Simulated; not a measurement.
# TmRh2Si2, PBE: a self-consistent calculation at fixed positions

Program: an electronic-structure code (development build), plane waves with its own PAW datasets. The cell is a known structure type with other elements put in, then strained and with its atoms displaced. It was generated, and needn't be a real material.

## Input

Lengths are in Å, energies in eV and positions fractional. Keys for the starting density, mixing and convergence are left out.

```yaml
crystal:
  lattice:
    - [-0.009842, 4.061254, 0.005502]
    - [4.106573, -0.009842, 0.008999]
    - [2.037257, 2.018914, -4.98431]
  atoms:
    - { symbol: Tm, position: [0.049833, 0.962289, 0.983334] }
    - { symbol: Rh, position: [0.755377, 0.264034, 0.510227] }
    - { symbol: Rh, position: [0.35318, 0.762775, 0.471334] }
    - { symbol: Si, position: [0.3614, 0.397938, 0.212614] }
    - { symbol: Si, position: [0.584189, 0.616218, 0.778373] }
kpoints:
  mp_grid: { grid: [5, 5, 4], shift: [0.5, 0.5, 0.0] }
magnetization:
  spin_polarized: false
scf:
  occupations: { method: fermi_dirac }
  lower_state_search: "off"
hamiltonian:
  pseudopotentials: { kind: paw }
  xc: pbe
basis:
  ecutwfc: 420
```

## Result

- Free energy: -26992.3125 eV per cell, -5398.4625 eV per atom (its zero depends on the PAW datasets)
- Energy extrapolated to zero smearing: -26992.1088 eV per cell
- Valence electrons: 65
- k-points at the start of the run: 51
- Spin: not polarised

Electrons near each atom are the smooth valence density's integral over a sphere (radii in Å: Tm 1.40, Rh 1.40, Si 1.40). The spheres may overlap, only waves up to 11 Å⁻¹ are summed, and the values aren't ionic charges.

| Atom | Electrons |
|---|---|
| Tm 1 | 20.94 |
| Rh 2 | 16.46 |
| Rh 3 | 16.53 |
| Si 4 | 3.86 |
| Si 5 | 4.07 |

Long-wave Fourier components of the smooth valence density, as its integral over the cell times exp(-iG·r), in electrons:

| h k l | d, Å | Re | Im |
|---|---|---|---|
| 0 0 1 | 4.992 | -7.75 | 0.44 |
| 0 1 0 | 3.804 | 14.3 | 4.35 |
| 0 1 1 | 3.792 | 17.1 | 5.92 |
| 1 0 0 | 3.765 | 6.90 | -3.39 |
| 1 0 1 | 3.758 | 19.0 | -5.55 |
| 1 -1 0 | 2.895 | -4.09 | -2.55 |
| 1 1 1 | 2.881 | -1.69 | 8.12 |
| 0 1 -1 | 2.591 | 12.6 | 2.17 |
| 0 1 2 | 2.580 | 8.88 | 6.08 |
| 1 0 -1 | 2.577 | 20.7 | -8.72 |
| 1 0 2 | 2.571 | 13.5 | -1.11 |
| 1 -1 1 | 2.505 | 30.1 | -9.48 |
| 1 -1 -1 | 2.503 | 26.8 | -13.5 |
| 1 1 0 | 2.500 | 29.7 | -8.10 |

This state isn't known to be the ground state.
